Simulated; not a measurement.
# Li2TiB2, r2SCAN: a self-consistent calculation at fixed positions

Program: an electronic-structure code (development build), plane waves with its own PAW datasets. The cell is a stack of two films. It was generated, and needn't be a real material.

## Input

Lengths are in Å, energies in eV and positions fractional. Keys for the starting density, mixing and convergence are left out.

```yaml
crystal:
  lattice:
    - [3.086992, 0.008337, -0.009516]
    - [-0.523571, -3.034073, -0.006412]
    - [-0.024372, 0.020378, 7.950078]
  atoms:
    - { symbol: Li, position: [0.965401, 0.377768, 0.146115] }
    - { symbol: Li, position: [0.428926, 0.872068, 0.455919] }
    - { symbol: Ti, position: [0.39084, 0.442923, 0.914468], spin: 1.0 }
    - { symbol: B, position: [0.384238, 0.973289, 0.658304] }
    - { symbol: B, position: [0.854132, 0.97977, 0.801646] }
kpoints:
  mp_grid: { grid: [6, 6, 3], shift: [0.5, 0.0, 0.0] }
magnetization:
  spin_polarized: true
scf:
  occupations: { method: fermi_dirac }
hamiltonian:
  pseudopotentials: { kind: paw }
  xc: r2scan
basis:
  ecutwfc: 500
```

## Result

- Free energy: -3223.4774 eV per cell, -644.6955 eV per atom (its zero depends on the PAW datasets)
- Energy extrapolated to zero smearing: -3223.4348 eV per cell
- Valence electrons: 24
- k-points at the start of the run: 54
- Spin: collinear
- Total spin moment of the cell: about 0.3 μB

Electrons near each atom are the smooth valence density's integral over a sphere (radii in Å: Li 1.40, Ti 1.40, B 1.15). The spheres may overlap, only waves up to 11 Å⁻¹ are summed, and the values aren't ionic charges. The spin moments are the program's own, from other spheres that don't overlap.

| Atom | Electrons | Spin moment, μB |
|---|---|---|
| Li 1 | 2.76 | 0.02 |
| Li 2 | 3.12 | 0.00 |
| Ti 3 | 11.06 | 0.18 |
| B 4 | 2.67 | -0.01 |
| B 5 | 2.92 | -0.02 |

Long-wave Fourier components of the smooth valence density, as its integral over the cell times exp(-iG·r), in electrons:

| h k l | d, Å | Re | Im |
|---|---|---|---|
| 0 0 1 | 7.950 | 7.88 | 7.63 |
| 0 0 2 | 3.975 | 3.14 | 6.06 |
| 1 0 0 | 3.041 | -5.73 | -4.81 |
| 0 1 0 | 3.033 | -4.00 | -2.12 |
| 1 0 -1 | 2.846 | -3.22 | 1.72 |
| 0 1 -1 | 2.838 | -8.15 | -3.64 |
| 1 0 1 | 2.833 | 0.81 | -5.55 |
| 0 1 1 | 2.829 | -7.42 | -4.63 |
| 0 0 3 | 2.650 | -3.19 | 4.49 |
| 1 0 -2 | 2.423 | -7.05 | 2.59 |
| 0 1 -2 | 2.417 | -2.63 | 3.68 |
| 1 0 2 | 2.407 | -0.88 | -8.23 |
| 0 1 2 | 2.405 | -2.01 | -3.30 |
| 1 -1 0 | 2.361 | 2.54 | 3.47 |

This state isn't known to be the ground state.
